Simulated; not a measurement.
# NiV3N, a composed functional: a self-consistent calculation at fixed positions

Program: an electronic-structure code (development build), plane waves with its own PAW datasets. The cell is a known structure type with other elements put in, at an estimated volume. It was generated, and needn't be a real material.

## Input

Lengths are in Å, energies in eV and positions fractional. Keys for the starting density, mixing and convergence are left out.

```yaml
crystal:
  lattice:
    - [3.90753872, 0.0, 0.0]
    - [0.0, 3.90753872, 0.0]
    - [0.0, 0.0, 3.90753872]
  atoms:
    - { symbol: Ni, position: [0.0, 0.0, 0.0], spin: 2.0 }
    - { symbol: V, position: [0.0, 0.5, 0.5], spin: -2.0 }
    - { symbol: V, position: [0.5, 0.0, 0.5], spin: 2.0 }
    - { symbol: V, position: [0.5, 0.5, 0.0], spin: -2.0 }
    - { symbol: "N", position: [0.5, 0.5, 0.5] }
kpoints:
  mp_grid: { grid: [5, 5, 5], shift: [0, 0, 0] }
magnetization:
  spin_polarized: true
scf:
  occupations: { method: cold, width: 0.0206 }
hamiltonian:
  pseudopotentials: { kind: paw }
  xc:
    exchange: pbe
    correlation: pbe
    exx: { coeff: 0.109, omega: 0.153 }
basis:
  ecutwfc: 420
```

## Result

- Free energy: -14960.6179 eV per cell, -2992.1236 eV per atom (its zero depends on the PAW datasets)
- Energy extrapolated to zero smearing: -14960.6179 eV per cell
- Valence electrons: 62
- k-points at the start of the run: 18
- Spin: collinear
- Total spin moment of the cell: about -1.1 μB

Electrons near each atom are the smooth valence density's integral over a sphere (radii in Å: Ni 1.38, V 1.40, N 1.02). The spheres may overlap, only waves up to 11 Å⁻¹ are summed, and the values aren't ionic charges. The spin moments are the program's own, from other spheres that don't overlap.

| Atom | Electrons | Spin moment, μB |
|---|---|---|
| Ni 1 | 17.69 | -0.16 |
| V 2 | 12.68 | -0.75 |
| V 3 | 12.68 | 0.81 |
| V 4 | 12.68 | -0.75 |
| N 5 | 5.33 | 0.02 |

Long-wave Fourier components of the smooth valence density, as its integral over the cell times exp(-iG·r), in electrons:

| h k l | d, Å | Re | Im |
|---|---|---|---|
| 0 0 1 | 3.908 | 1.48 | 0.00 |
| 0 1 0 | 3.908 | 1.50 | 0.00 |
| 1 0 0 | 3.908 | 1.48 | 0.00 |
| 0 1 1 | 2.763 | 8.38 | 0.00 |
| 0 1 -1 | 2.763 | 8.38 | 0.00 |
| 1 0 1 | 2.763 | 8.36 | 0.00 |
| 1 0 -1 | 2.763 | 8.36 | 0.00 |
| 1 1 0 | 2.763 | 8.38 | 0.00 |
| 1 -1 0 | 2.763 | 8.38 | 0.00 |
| 1 1 1 | 2.256 | 28.3 | 0.00 |
| 1 1 -1 | 2.256 | 28.3 | 0.00 |
| 1 -1 1 | 2.256 | 28.3 | 0.00 |
| 1 -1 -1 | 2.256 | 28.3 | 0.00 |
| 0 0 2 | 1.954 | 28.8 | 0.00 |

This state isn't known to be the ground state.
